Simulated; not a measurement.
# SrGe2Cd2, PBE: a self-consistent calculation at fixed positions

Program: an electronic-structure code (development build), plane waves with its own PAW datasets. The cell is strained, with displaced atoms. It was generated, and needn't be a real material.

## Input

Lengths are in Å, energies in eV and positions fractional. Keys for the starting density, mixing and convergence are left out.

```yaml
crystal:
  lattice:
    - [-0.071139, 4.587551, -0.009653]
    - [4.455815, -0.071139, -0.0951]
    - [2.313611, 2.270516, -5.805277]
  atoms:
    - { symbol: Sr, position: [0.018904, 0.008354, 0.00456] }
    - { symbol: Ge, position: [0.419101, 0.413575, 0.210067] }
    - { symbol: Ge, position: [0.595997, 0.588674, 0.799588] }
    - { symbol: Cd, position: [0.764063, 0.237802, 0.475004] }
    - { symbol: Cd, position: [0.243588, 0.688059, 0.521482] }
kpoints:
  mp_grid: { grid: [4, 5, 3], shift: [0.5, 0.0, 0.5] }
magnetization:
  spin_polarized: false
scf:
  occupations: { method: fermi_dirac }
  lower_state_search: "off"
hamiltonian:
  pseudopotentials: { kind: paw }
  xc: pbe
basis:
  ecutwfc: 420
```

## Result

- Free energy: -28644.3868 eV per cell, -5728.8774 eV per atom (its zero depends on the PAW datasets)
- Energy extrapolated to zero smearing: -28644.3538 eV per cell
- Valence electrons: 78
- k-points at the start of the run: 30
- Spin: not polarised

Electrons near each atom are the smooth valence density's integral over a sphere (radii in Å: Sr 1.40, Ge 1.40, Cd 1.40). The spheres may overlap, only waves up to 11 Å⁻¹ are summed, and the values aren't ionic charges.

| Atom | Electrons |
|---|---|
| Sr 1 | 8.02 |
| Ge 2 | 13.02 |
| Ge 3 | 12.98 |
| Cd 4 | 18.78 |
| Cd 5 | 18.79 |

Long-wave Fourier components of the smooth valence density, as its integral over the cell times exp(-iG·r), in electrons:

| h k l | d, Å | Re | Im |
|---|---|---|---|
| 0 0 1 | 5.749 | -20.4 | -0.81 |
| 1 0 1 | 4.267 | -7.96 | 0.34 |
| 1 0 0 | 4.252 | -11.0 | 0.11 |
| 0 1 1 | 4.212 | -10.1 | 0.18 |
| 0 1 0 | 4.093 | -17.8 | -1.35 |
| 1 -1 0 | 3.246 | -2.09 | 6.03 |
| 1 1 1 | 3.145 | -2.88 | -8.66 |
| 0 1 2 | 2.967 | 16.6 | -0.16 |
| 1 0 2 | 2.948 | 6.82 | -1.69 |
| 1 0 -1 | 2.933 | 4.12 | -0.30 |
| 0 0 2 | 2.874 | 13.3 | 1.28 |
| 1 -1 -1 | 2.860 | 34.5 | -7.10 |
| 0 1 -1 | 2.845 | 16.8 | 1.72 |
| 1 1 2 | 2.799 | 30.7 | 4.69 |

This state isn't known to be the ground state.
